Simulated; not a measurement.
# Fe2Cr4S8, PBE: a self-consistent calculation at fixed positions

Program: an electronic-structure code (development build), plane waves with its own PAW datasets. The cell matches entry 9014102 of the Crystallography Open Database, at 0.991 times its volume per atom.

## Input

Lengths are in Å, energies in eV and positions fractional. Keys for the starting density, mixing and convergence are left out.

```yaml
crystal:
  lattice:
    - [0.0, 4.97259, 4.97259]
    - [4.97259, 0.0, 4.97259]
    - [4.97259, 4.97259, 0.0]
  atoms:
    - { symbol: Fe, position: [0.125, 0.125, 0.125] }
    - { symbol: Fe, position: [0.875, 0.875, 0.875] }
    - { symbol: Cr, position: [0.5, 0.5, 0.5] }
    - { symbol: Cr, position: [0.0, 0.5, 0.5] }
    - { symbol: Cr, position: [0.5, 0.5, 0.0] }
    - { symbol: Cr, position: [0.5, 0.0, 0.5] }
    - { symbol: S, position: [0.25954, 0.25954, 0.25954] }
    - { symbol: S, position: [0.27862, 0.74046, 0.74046] }
    - { symbol: S, position: [0.25954, 0.25954, 0.72138] }
    - { symbol: S, position: [0.74046, 0.27862, 0.74046] }
    - { symbol: S, position: [0.72138, 0.25954, 0.25954] }
    - { symbol: S, position: [0.74046, 0.74046, 0.74046] }
    - { symbol: S, position: [0.25954, 0.72138, 0.25954] }
    - { symbol: S, position: [0.74046, 0.74046, 0.27862] }
kpoints:
  mp_grid: { grid: [3, 3, 3], shift: [0.0, 0.0, 0.0] }
magnetization:
  spin_polarized: false
scf:
  occupations: { method: fermi_dirac }
  lower_state_search: "off"
hamiltonian:
  pseudopotentials: { kind: paw }
  xc: pbe
basis:
  ecutwfc: 420
```

## Result

- Free energy: -29691.9006 eV per cell, -2120.8500 eV per atom (its zero depends on the PAW datasets)
- Energy extrapolated to zero smearing: -29691.4590 eV per cell
- Valence electrons: 136
- k-points at the start of the run: 4
- Spin: not polarised

Electrons near each atom are the smooth valence density's integral over a sphere (radii in Å: Fe 1.40, Cr 1.40, S 1.32). The spheres may overlap, only waves up to 11 Å⁻¹ are summed, and the values aren't ionic charges.

| Atom | Electrons |
|---|---|
| Fe 1 | 15.63 |
| Fe 2 | 15.63 |
| Cr 3 | 13.51 |
| Cr 4 | 13.51 |
| Cr 5 | 13.51 |
| Cr 6 | 13.51 |
| S 7 | 5.43 |
| S 8 | 5.43 |
| S 9 | 5.43 |
| S 10 | 5.43 |
| S 11 | 5.43 |
| S 12 | 5.43 |
| S 13 | 5.43 |
| S 14 | 5.43 |

Long-wave Fourier components of the smooth valence density, as its integral over the cell times exp(-iG·r), in electrons:

| h k l | d, Å | Re | Im |
|---|---|---|---|
| 0 0 1 | 5.742 | -7.67 | 0.00 |
| 0 1 0 | 5.742 | -7.67 | 0.00 |
| 1 0 0 | 5.742 | -7.67 | 0.00 |
| 1 1 1 | 5.742 | 7.67 | 0.00 |
| 1 2 1 | 3.516 | -25.0 | 0.00 |
| 2 1 1 | 3.516 | -25.0 | 0.00 |
| 0 1 -1 | 3.516 | 25.0 | 0.00 |
| 1 0 -1 | 3.516 | 25.0 | 0.00 |
| 1 1 2 | 3.516 | -25.0 | 0.00 |
| 1 -1 0 | 3.516 | 25.0 | 0.00 |
| 0 1 2 | 2.999 | -34.2 | 0.00 |
| 0 2 1 | 2.999 | -34.2 | 0.00 |
| 1 0 2 | 2.999 | -34.2 | 0.00 |
| 1 1 -1 | 2.999 | 34.2 | 0.00 |

This state isn't known to be the ground state.
